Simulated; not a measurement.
# Mg8Ca4, BLYP: a self-consistent calculation at fixed positions

Program: an electronic-structure code (development build), plane waves with its own PAW datasets. The cell is strained, with displaced atoms. It was generated, and needn't be a real material.

## Input

Lengths are in Å, energies in eV and positions fractional. Keys for the starting density, mixing and convergence are left out.

```yaml
crystal:
  lattice:
    - [3.040955, 5.348086, -0.041759]
    - [-3.117213, 5.392115, -0.039048]
    - [-0.004397, -0.075684, 10.049705]
  atoms:
    - { symbol: Mg, position: [0.031194, 0.993406, 0.997717] }
    - { symbol: Mg, position: [0.030828, 0.981076, 0.488045] }
    - { symbol: Mg, position: [0.816772, 0.84271, 0.251994] }
    - { symbol: Mg, position: [0.164663, 0.651172, 0.738406] }
    - { symbol: Mg, position: [0.34578, 0.837531, 0.247022] }
    - { symbol: Mg, position: [0.152905, 0.183531, 0.754221] }
    - { symbol: Mg, position: [0.830987, 0.334723, 0.250061] }
    - { symbol: Mg, position: [0.675167, 0.159191, 0.748746] }
    - { symbol: Ca, position: [0.348272, 0.32147, 0.059009] }
    - { symbol: Ca, position: [0.673377, 0.673391, 0.571879] }
    - { symbol: Ca, position: [0.321634, 0.337328, 0.452142] }
    - { symbol: Ca, position: [0.6641, 0.666389, 0.945927] }
kpoints:
  mp_grid: { grid: [4, 4, 2], shift: [0.5, 0.5, 0.5] }
magnetization:
  spin_polarized: false
scf:
  occupations: { method: cold, width: 0.1348 }
  lower_state_search: "off"
hamiltonian:
  pseudopotentials: { kind: paw }
  xc: blyp
basis:
  ecutwfc: 420
```

## Result

- Free energy: -22706.1951 eV per cell, -1892.1829 eV per atom (its zero depends on the PAW datasets)
- Energy extrapolated to zero smearing: -22706.2010 eV per cell
- Valence electrons: 120
- k-points at the start of the run: 16
- Spin: not polarised

Electrons near each atom are the smooth valence density's integral over a sphere (radii in Å: Mg 1.40, Ca 1.40). The spheres may overlap, only waves up to 11 Å⁻¹ are summed, and the values aren't ionic charges.

| Atom | Electrons |
|---|---|
| Mg 1 | 8.93 |
| Mg 2 | 8.93 |
| Mg 3 | 8.92 |
| Mg 4 | 8.94 |
| Mg 5 | 8.94 |
| Mg 6 | 8.94 |
| Mg 7 | 8.91 |
| Mg 8 | 8.92 |
| Ca 9 | 8.39 |
| Ca 10 | 8.40 |
| Ca 11 | 8.39 |
| Ca 12 | 8.39 |

Long-wave Fourier components of the smooth valence density, as its integral over the cell times exp(-iG·r), in electrons:

| h k l | d, Å | Re | Im |
|---|---|---|---|
| 0 0 1 | 10.049 | -0.25 | 0.43 |
| 0 1 0 | 5.375 | 10.4 | 0.38 |
| 1 1 0 | 5.369 | 7.50 | -1.96 |
| 1 0 0 | 5.309 | 9.78 | -1.65 |
| 0 0 2 | 5.024 | -11.5 | -1.58 |
| 1 1 -1 | 4.766 | 7.17 | -1.34 |
| 0 1 -1 | 4.753 | -4.84 | 1.36 |
| 0 1 1 | 4.726 | 6.46 | -3.96 |
| 1 0 -1 | 4.711 | -7.17 | -0.92 |
| 1 1 1 | 4.706 | -5.96 | -3.24 |
| 1 0 1 | 4.678 | 3.71 | 2.69 |
| 1 1 -2 | 3.696 | -1.83 | -2.16 |
| 0 1 -2 | 3.683 | -2.39 | -1.14 |
| 1 0 -2 | 3.665 | -1.82 | -7.81 |

This state isn't known to be the ground state.
